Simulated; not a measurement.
# CsO2N, r2SCAN: a self-consistent calculation at fixed positions

Program: an electronic-structure code (development build), plane waves with its own PAW datasets. The cell is a crystal's, with a point defect. It was generated, and needn't be a real material.

## Input

Lengths are in Å, energies in eV and positions fractional. Keys for the starting density, mixing and convergence are left out.

```yaml
crystal:
  lattice:
    - [0.059435, 4.45998, 0.002258]
    - [4.776321, 0.059435, 0.034158]
    - [2.389839, 2.257855, -3.781485]
  atoms:
    - { symbol: Cs, position: [0.018476, 0.997859, 0.004858] }
    - { symbol: O, position: [0.406083, 0.410476, 0.174949] }
    - { symbol: O, position: [0.594962, 0.58158, 0.82686] }
    - { symbol: "N", position: [0.210216, 0.692307, 0.557819] }
kpoints:
  mp_grid: { grid: [5, 5, 5], shift: [0.5, 0.5, 0.0] }
magnetization:
  spin_polarized: false
scf:
  occupations: { method: fermi_dirac }
  lower_state_search: "off"
hamiltonian:
  pseudopotentials: { kind: paw }
  xc: r2scan
basis:
  ecutwfc: 500
```

## Result

- Free energy: -7199.0345 eV per cell, -1799.7586 eV per atom (its zero depends on the PAW datasets)
- Energy extrapolated to zero smearing: -7198.9705 eV per cell
- Valence electrons: 26
- k-points at the start of the run: 63
- Spin: not polarised

Electrons near each atom are the smooth valence density's integral over a sphere (radii in Å: Cs 1.40, O 0.95, N 1.02). The spheres may overlap, only waves up to 11 Å⁻¹ are summed, and the values aren't ionic charges.

| Atom | Electrons |
|---|---|
| Cs 1 | 6.70 |
| O 2 | 5.69 |
| O 3 | 5.66 |
| N 4 | 4.21 |

Long-wave Fourier components of the smooth valence density, as the integral over the cell of the density times exp(-iG·r), in electrons:

| h k l | d, Å | Re | Im |
|---|---|---|---|
| 0 1 0 | 4.069 | -5.20 | 3.59 |
| 0 1 1 | 4.017 | -3.72 | -4.24 |
| 1 0 0 | 3.847 | -2.66 | -4.35 |
| 1 0 1 | 3.845 | -3.69 | 3.34 |
| 0 0 1 | 3.799 | 5.14 | 1.15 |
| 1 1 1 | 3.301 | 9.15 | -1.19 |
| 1 -1 0 | 3.218 | 8.84 | -0.30 |
| 1 1 0 | 2.505 | 7.10 | 1.43 |
| 1 1 2 | 2.479 | 7.92 | -0.56 |
| 1 -1 1 | 2.467 | 7.64 | -1.59 |
| 1 -1 -1 | 2.444 | 7.13 | 0.43 |
| 0 2 1 | 2.387 | 10.9 | 1.19 |
| 0 1 -1 | 2.251 | 3.36 | -1.62 |
| 2 0 1 | 2.229 | 9.93 | -0.05 |

This state isn't known to be the ground state.
